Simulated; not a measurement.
# F6BaTl2Mo, r2SCAN: a self-consistent calculation at fixed positions

Program: an electronic-structure code (development build), plane waves with its own PAW datasets. The cell is a known structure type with other elements put in, at an estimated volume. It was generated, and needn't be a real material.

## Input

Lengths are in Å, energies in eV and positions fractional. Keys for the starting density, mixing and convergence are left out.

```yaml
crystal:
  lattice:
    - [0.0, 4.490886, 4.490886]
    - [4.490886, 0.0, 4.490886]
    - [4.490886, 4.490886, 0.0]
  atoms:
    - { symbol: F, position: [0.773, 0.227, 0.227] }
    - { symbol: F, position: [0.227, 0.773, 0.227] }
    - { symbol: F, position: [0.227, 0.773, 0.773] }
    - { symbol: F, position: [0.773, 0.227, 0.773] }
    - { symbol: F, position: [0.227, 0.227, 0.773] }
    - { symbol: F, position: [0.773, 0.773, 0.227] }
    - { symbol: Ba, position: [0.5, 0.5, 0.5] }
    - { symbol: Tl, position: [0.25, 0.25, 0.25] }
    - { symbol: Tl, position: [0.75, 0.75, 0.75] }
    - { symbol: Mo, position: [0.0, 0.0, 0.0] }
kpoints:
  mp_grid: { grid: [4, 4, 4], shift: [0.0, 0.0, 0.0] }
magnetization:
  spin_polarized: false
scf:
  occupations: { method: fermi_dirac }
  lower_state_search: "off"
hamiltonian:
  pseudopotentials: { kind: paw }
  xc: r2scan
basis:
  ecutwfc: 500
```

## Result

- Free energy: -38713.3531 eV per cell, -3871.3353 eV per atom (its zero depends on the PAW datasets)
- Energy extrapolated to zero smearing: -38713.1227 eV per cell
- Valence electrons: 92
- k-points at the start of the run: 8
- Spin: not polarised

Electrons near each atom are the smooth valence density's integral over a sphere (radii in Å: F 0.96, Ba 1.40, Tl 1.40, Mo 1.40). The spheres may overlap, only waves up to 11 Å⁻¹ are summed, and the values aren't ionic charges.

| Atom | Electrons |
|---|---|
| F 1 | 6.75 |
| F 2 | 6.75 |
| F 3 | 6.75 |
| F 4 | 6.75 |
| F 5 | 6.75 |
| F 6 | 6.75 |
| Ba 7 | 7.48 |
| Tl 8 | 11.13 |
| Tl 9 | 11.13 |
| Mo 10 | 12.90 |

Long-wave Fourier components of the smooth valence density, as its integral over the cell times exp(-iG·r), in electrons:

| h k l | d, Å | Re | Im |
|---|---|---|---|
| 0 0 1 | 5.186 | 10.1 | 0.00 |
| 0 1 0 | 5.186 | 10.1 | 0.00 |
| 1 0 0 | 5.186 | 10.1 | 0.00 |
| 1 1 1 | 5.186 | 10.1 | 0.00 |
| 0 1 1 | 4.491 | 10.6 | 0.00 |
| 1 0 1 | 4.491 | 10.6 | 0.00 |
| 1 1 0 | 4.491 | 10.6 | 0.00 |
| 0 1 -1 | 3.175 | 16.2 | 0.00 |
| 1 0 -1 | 3.175 | 16.2 | 0.00 |
| 1 1 2 | 3.175 | 16.2 | 0.00 |
| 1 -1 0 | 3.175 | 16.2 | 0.00 |
| 1 2 1 | 3.175 | 16.2 | 0.00 |
| 2 1 1 | 3.175 | 16.2 | 0.00 |
| 0 1 2 | 2.708 | 2.69 | 0.00 |

This state isn't known to be the ground state.
